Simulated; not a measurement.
# KF3Co, a composed functional: a self-consistent calculation at fixed positions

Program: an electronic-structure code (development build), plane waves with its own PAW datasets. The cell matches entry 2310428 of the Crystallography Open Database, at 1.009 times its volume per atom.

## Input

Lengths are in Å, energies in eV and positions fractional. Keys for the starting density, mixing and convergence are left out.

```yaml
crystal:
  lattice:
    - [4.083583, 0.0, 0.0]
    - [0.0, 4.083583, 0.0]
    - [0.0, 0.0, 4.083583]
  atoms:
    - { symbol: K, position: [0.0, 0.0, 0.0] }
    - { symbol: F, position: [0.0, 0.5, 0.5] }
    - { symbol: F, position: [0.5, 0.0, 0.5] }
    - { symbol: F, position: [0.5, 0.5, 0.0] }
    - { symbol: Co, position: [0.5, 0.5, 0.5] }
kpoints:
  mp_grid: { grid: [5, 5, 5], shift: [0.5, 0.5, 0.5] }
magnetization:
  spin_polarized: false
scf:
  occupations: { method: fermi_dirac }
  lower_state_search: "off"
hamiltonian:
  pseudopotentials: { kind: paw }
  xc: { exchange: r2scan, correlation: pbe }
basis:
  ecutwfc: 500
```

## Result

- Free energy: -9105.6649 eV per cell, -1821.1330 eV per atom (its zero depends on the PAW datasets)
- Energy extrapolated to zero smearing: -9105.6178 eV per cell
- Valence electrons: 47
- k-points at the start of the run: 10
- Spin: not polarised

Electrons near each atom are the smooth valence density's integral over a sphere (radii in Å: K 1.40, F 0.96, Co 1.39). The spheres may overlap, only waves up to 11 Å⁻¹ are summed, and the values aren't ionic charges.

| Atom | Electrons |
|---|---|
| K 1 | 7.81 |
| F 2 | 6.74 |
| F 3 | 6.74 |
| F 4 | 6.74 |
| Co 5 | 16.50 |

Long-wave Fourier components of the smooth valence density, as its integral over the cell times exp(-iG·r), in electrons:

| h k l | d, Å | Re | Im |
|---|---|---|---|
| 0 0 1 | 4.084 | -13.9 | 0.00 |
| 0 1 0 | 4.084 | -13.9 | 0.00 |
| 1 0 0 | 4.084 | -13.9 | 0.00 |
| 0 1 1 | 2.888 | 11.7 | 0.00 |
| 0 1 -1 | 2.888 | 11.7 | 0.00 |
| 1 0 1 | 2.888 | 11.7 | 0.00 |
| 1 0 -1 | 2.888 | 11.7 | 0.00 |
| 1 1 0 | 2.888 | 11.7 | 0.00 |
| 1 -1 0 | 2.888 | 11.7 | 0.00 |
| 1 1 1 | 2.358 | 7.02 | 0.00 |
| 1 1 -1 | 2.358 | 7.02 | 0.00 |
| 1 -1 1 | 2.358 | 7.02 | 0.00 |
| 1 -1 -1 | 2.358 | 7.02 | 0.00 |
| 0 0 2 | 2.042 | 25.1 | 0.00 |

This state isn't known to be the ground state.
